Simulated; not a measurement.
# Cs2InAgBr6, HSE06: a self-consistent calculation at fixed positions

Program: an electronic-structure code (development build), plane waves with its own PAW datasets. The cell is a known structure type with other elements put in, then strained and with its atoms displaced. It was generated, and needn't be a real material.

## Input

Lengths are in Å, energies in eV and positions fractional. Keys for the starting density, mixing and convergence are left out.

```yaml
crystal:
  lattice:
    - [-0.053129, 5.257967, 5.475514]
    - [5.368476, -0.000893, 5.423277]
    - [5.394354, 5.231608, -0.02677]
  atoms:
    - { symbol: Cs, position: [0.199763, 0.265014, 0.257828] }
    - { symbol: Cs, position: [0.739275, 0.755976, 0.737347] }
    - { symbol: In, position: [0.00931, 0.971622, 0.024686] }
    - { symbol: Ag, position: [0.510396, 0.497142, 0.523505] }
    - { symbol: Br, position: [0.748177, 0.28274, 0.214248] }
    - { symbol: Br, position: [0.24247, 0.752389, 0.271698] }
    - { symbol: Br, position: [0.252295, 0.746208, 0.764678] }
    - { symbol: Br, position: [0.766236, 0.218012, 0.782415] }
    - { symbol: Br, position: [0.223867, 0.213591, 0.737891] }
    - { symbol: Br, position: [0.751557, 0.751184, 0.228684] }
kpoints:
  mp_grid: { grid: [2, 2, 2], shift: [0, 0, 0] }
magnetization:
  spin_polarized: false
scf:
  occupations: { method: fermi_dirac }
hamiltonian:
  pseudopotentials: { kind: paw }
  xc: hse06
basis:
  ecutwfc: 420
```

## Result

The hybrid ran on the mesh above. Its free energy and density were then corrected to a 3×3×3 mesh, by adding the change that a PBE run showed between the two meshes.

- Free energy: -41268.7935 eV per cell, -4126.8794 eV per atom (its zero depends on the PAW datasets)
- Valence electrons: 92
- k-points at the start of the run: 8
- Spin: not polarised

Electrons near each atom are the smooth valence density's integral over a sphere (radii in Å: Cs 1.40, In 1.40, Ag 1.40, Br 1.40). The spheres may overlap, only waves up to 11 Å⁻¹ are summed, and the values aren't ionic charges.

| Atom | Electrons |
|---|---|
| Cs 1 | 6.69 |
| Cs 2 | 6.69 |
| In 3 | 11.48 |
| Ag 4 | 17.95 |
| Br 5 | 6.13 |
| Br 6 | 6.18 |
| Br 7 | 6.18 |
| Br 8 | 6.20 |
| Br 9 | 6.18 |
| Br 10 | 6.16 |

Long-wave Fourier components of the smooth valence density, as its integral over the cell times exp(-iG·r), in electrons:

| h k l | d, Å | Re | Im |
|---|---|---|---|
| 1 0 0 | 6.250 | -2.65 | 0.87 |
| 0 0 1 | 6.209 | -4.28 | 0.94 |
| 0 1 0 | 6.172 | -5.30 | 1.96 |
| 1 1 1 | 6.170 | -3.53 | 3.43 |
| 1 1 0 | 5.462 | 25.9 | -3.35 |
| 0 1 1 | 5.407 | 25.0 | 0.48 |
| 1 0 1 | 5.245 | 24.9 | -3.46 |
| 1 0 -1 | 3.871 | 23.8 | 5.58 |
| 1 2 1 | 3.815 | 24.6 | -2.86 |
| 2 1 1 | 3.792 | 23.6 | -3.78 |
| 1 -1 0 | 3.775 | 23.4 | -1.14 |
| 0 1 -1 | 3.775 | 23.1 | 1.21 |
| 1 1 2 | 3.756 | 22.4 | -0.26 |
| 2 1 0 | 3.297 | -7.84 | 0.96 |

This state isn't known to be the ground state.
